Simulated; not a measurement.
# As4, PBE with spin-orbit coupling: a self-consistent calculation at fixed positions

Program: an electronic-structure code (development build), plane waves with its own PAW datasets. The cell is strained, with displaced atoms. It was generated, and needn't be a real material.

## Input

Lengths are in Å, energies in eV and positions fractional. Keys for the starting density, mixing and convergence are left out.

```yaml
crystal:
  lattice:
    - [-3.53357, 0.067824, 0.097381]
    - [0.083145, -4.535443, -0.094752]
    - [1.619775, 0.082771, 5.269193]
  atoms:
    - { symbol: As, position: [0.095327, 0.910805, 0.196977] }
    - { symbol: As, position: [0.608824, 0.59729, 0.187487] }
    - { symbol: As, position: [0.898333, 0.097864, 0.798969] }
    - { symbol: As, position: [0.397364, 0.40385, 0.798959] }
kpoints:
  mp_grid: { grid: [5, 4, 4], shift: [0.5, 0.5, 0.5] }
magnetization:
  noncollinear: true
  spin_orbit: true
scf:
  occupations: { method: fermi_dirac }
hamiltonian:
  pseudopotentials: { kind: paw_fr }
  xc: pbe
basis:
  ecutwfc: 420
```

## Result

- Free energy: -19422.8192 eV per cell, -4855.7048 eV per atom (its zero depends on the PAW datasets)
- Energy extrapolated to zero smearing: -19422.8161 eV per cell
- Valence electrons: 60
- k-points at the start of the run: 40
- Spin: spinor wavefunctions, with every site's spin moment under 0.01 μB

Electrons near each atom are the smooth valence density's integral over a sphere (radii in Å: As 1.40). The spheres may overlap, only waves up to 11 Å⁻¹ are summed, and the values aren't ionic charges.

| Atom | Electrons |
|---|---|
| As 1 | 14.46 |
| As 2 | 14.55 |
| As 3 | 14.49 |
| As 4 | 14.57 |

Long-wave Fourier components of the smooth valence density, as its integral over the cell times exp(-iG·r), in electrons:

| h k l | d, Å | Re | Im |
|---|---|---|---|
| 0 0 1 | 5.308 | 16.9 | 0.47 |
| 0 1 0 | 4.530 | 0.26 | -0.48 |
| 0 1 -1 | 3.518 | -23.7 | 1.06 |
| 1 0 0 | 3.403 | 0.57 | 0.69 |
| 0 1 1 | 3.378 | 22.4 | -0.03 |
| 1 0 -1 | 3.295 | -0.85 | 1.24 |
| 1 -1 0 | 2.786 | 26.1 | 0.03 |
| 1 -1 -1 | 2.691 | 26.1 | 0.20 |
| 1 1 0 | 2.661 | 24.1 | -0.26 |
| 0 0 2 | 2.654 | -28.7 | -1.57 |
| 1 1 -1 | 2.639 | 24.7 | -1.34 |
| 1 0 1 | 2.569 | 0.27 | -0.04 |
| 1 0 -2 | 2.434 | -1.78 | -0.34 |
| 0 1 -2 | 2.333 | -12.4 | 0.50 |

This state isn't known to be the ground state.
